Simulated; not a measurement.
# IrC, r2SCAN: a self-consistent calculation at fixed positions

Program: an electronic-structure code (development build), plane waves with its own PAW datasets. The cell is a crystal's, with a point defect. It was generated, and needn't be a real material.

## Input

Lengths are in Å, energies in eV and positions fractional. Keys for the starting density, mixing and convergence are left out.

```yaml
crystal:
  lattice:
    - [0.056671, 2.074645, 2.016749]
    - [2.209519, 0.049121, 2.0243]
    - [2.264781, 2.137458, -0.006142]
  atoms:
    - { symbol: Ir, position: [0.931277, 0.063962, 0.997156] }
    - { symbol: C, position: [0.494663, 0.500529, 0.498299] }
kpoints:
  mp_grid: { grid: [7, 7, 7], shift: [0.5, 0.5, 0.5] }
magnetization:
  spin_polarized: false
scf:
  occupations: { method: fermi_dirac }
  lower_state_search: "off"
hamiltonian:
  pseudopotentials: { kind: paw }
  xc: r2scan
basis:
  ecutwfc: 500
```

## Result

- Free energy: -12197.2106 eV per cell, -6098.6053 eV per atom (its zero depends on the PAW datasets)
- Energy extrapolated to zero smearing: -12197.1763 eV per cell
- Valence electrons: 21
- k-points at the start of the run: 172
- Spin: not polarised

Electrons near each atom are the smooth valence density's integral over a sphere (radii in Å: Ir 1.40, C 1.06). The spheres may overlap, only waves up to 11 Å⁻¹ are summed, and the values aren't ionic charges.

| Atom | Electrons |
|---|---|
| Ir 1 | 16.84 |
| C 2 | 4.30 |

Long-wave Fourier components of the smooth valence density, as its integral over the cell times exp(-iG·r), in electrons:

| h k l | d, Å | Re | Im |
|---|---|---|---|
| 0 0 1 | 2.470 | 6.16 | 0.13 |
| 1 1 1 | 2.460 | 6.12 | 0.31 |
| 0 1 0 | 2.390 | 5.28 | -3.06 |
| 1 0 0 | 2.378 | 5.15 | 3.19 |
| 0 1 1 | 2.207 | 7.80 | -2.54 |
| 1 0 1 | 2.079 | 6.86 | 2.74 |
| 1 1 0 | 2.024 | 7.08 | 0.21 |
| 1 1 2 | 1.554 | 3.74 | 0.23 |
| 1 2 1 | 1.492 | 3.13 | -0.97 |
| 1 0 -1 | 1.491 | 3.06 | 1.15 |
| 1 -1 0 | 1.475 | 2.32 | 2.06 |
| 0 1 -1 | 1.455 | 2.79 | -1.07 |
| 2 1 1 | 1.445 | 2.67 | 1.21 |
| 0 1 2 | 1.332 | 1.51 | -0.60 |

This state isn't known to be the ground state.
